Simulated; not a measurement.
# Dy4Ge4Au4, a composed functional: a self-consistent calculation at fixed positions

Program: an electronic-structure code (development build), plane waves with its own PAW datasets. The cell is a known structure type with other elements put in, at an estimated volume. It was generated, and needn't be a real material.

## Input

Lengths are in Å, energies in eV and positions fractional. Keys for the starting density, mixing and convergence are left out.

```yaml
crystal:
  lattice:
    - [7.092877, 0.0, 0.0]
    - [0.0, 4.418098, 0.0]
    - [0.0, 0.0, 7.659456]
  atoms:
    - { symbol: Dy, position: [0.005, 0.25, 0.703] }
    - { symbol: Dy, position: [0.495, 0.75, 0.203] }
    - { symbol: Dy, position: [0.505, 0.25, 0.797] }
    - { symbol: Dy, position: [0.995, 0.75, 0.297] }
    - { symbol: Ge, position: [0.327, 0.25, 0.422] }
    - { symbol: Ge, position: [0.173, 0.75, 0.922] }
    - { symbol: Ge, position: [0.827, 0.25, 0.078] }
    - { symbol: Ge, position: [0.673, 0.75, 0.578] }
    - { symbol: Au, position: [0.182, 0.25, 0.084] }
    - { symbol: Au, position: [0.318, 0.75, 0.584] }
    - { symbol: Au, position: [0.682, 0.25, 0.416] }
    - { symbol: Au, position: [0.818, 0.75, 0.916] }
kpoints:
  mp_grid: { grid: [3, 4, 3], shift: [0.0, 0.5, 0.0] }
magnetization:
  spin_polarized: false
scf:
  occupations: { method: fermi_dirac }
  lower_state_search: standard
hamiltonian:
  pseudopotentials: { kind: paw }
  xc: { exchange: r2scan, correlation: pbesol }
basis:
  ecutwfc: 500
```

## Result

- Free energy: -112450.9515 eV per cell, -9370.9126 eV per atom (its zero depends on the PAW datasets)
- Energy extrapolated to zero smearing: -112450.3608 eV per cell
- Valence electrons: 212
- k-points at the start of the run: 18 (the crystal's symmetry wasn't imposed)
- Spin: not polarised

Electrons near each atom are the smooth valence density's integral over a sphere (radii in Å: Dy 1.40, Ge 1.40, Au 1.40). The spheres may overlap, only waves up to 11 Å⁻¹ are summed, and the values aren't ionic charges.

| Atom | Electrons |
|---|---|
| Dy 1 | 17.84 |
| Dy 2 | 17.84 |
| Dy 3 | 17.85 |
| Dy 4 | 17.85 |
| Ge 5 | 13.26 |
| Ge 6 | 13.26 |
| Ge 7 | 13.26 |
| Ge 8 | 13.26 |
| Au 9 | 18.14 |
| Au 10 | 18.14 |
| Au 11 | 18.14 |
| Au 12 | 18.14 |

Long-wave Fourier components of the smooth valence density, as the integral over the cell of the density times exp(-iG·r), in electrons:

| h k l | d, Å | Re | Im |
|---|---|---|---|
| 1 0 1 | 5.204 | 23.6 | 0.00 |
| 1 0 -1 | 5.204 | 23.6 | 0.00 |
| 0 0 2 | 3.830 | 3.28 | 0.01 |
| 0 1 1 | 3.827 | 6.99 | 0.01 |
| 0 1 -1 | 3.827 | -6.99 | 0.01 |
| 2 0 0 | 3.546 | -3.25 | 0.00 |
| 1 0 2 | 3.370 | -11.4 | -0.01 |
| 1 0 -2 | 3.370 | 11.4 | -0.01 |
| 1 1 1 | 3.368 | -7.70 | 0.01 |
| 1 1 -1 | 3.368 | -7.70 | -0.01 |
| 1 -1 1 | 3.368 | 7.70 | -0.01 |
| 1 -1 -1 | 3.368 | 7.70 | 0.01 |
| 2 0 1 | 3.218 | -0.03 | 0.00 |
| 2 0 -1 | 3.218 | 0.03 | 0.00 |

This state isn't known to be the ground state. Spin polarisation was switched off, and a magnetic state may lie much lower.
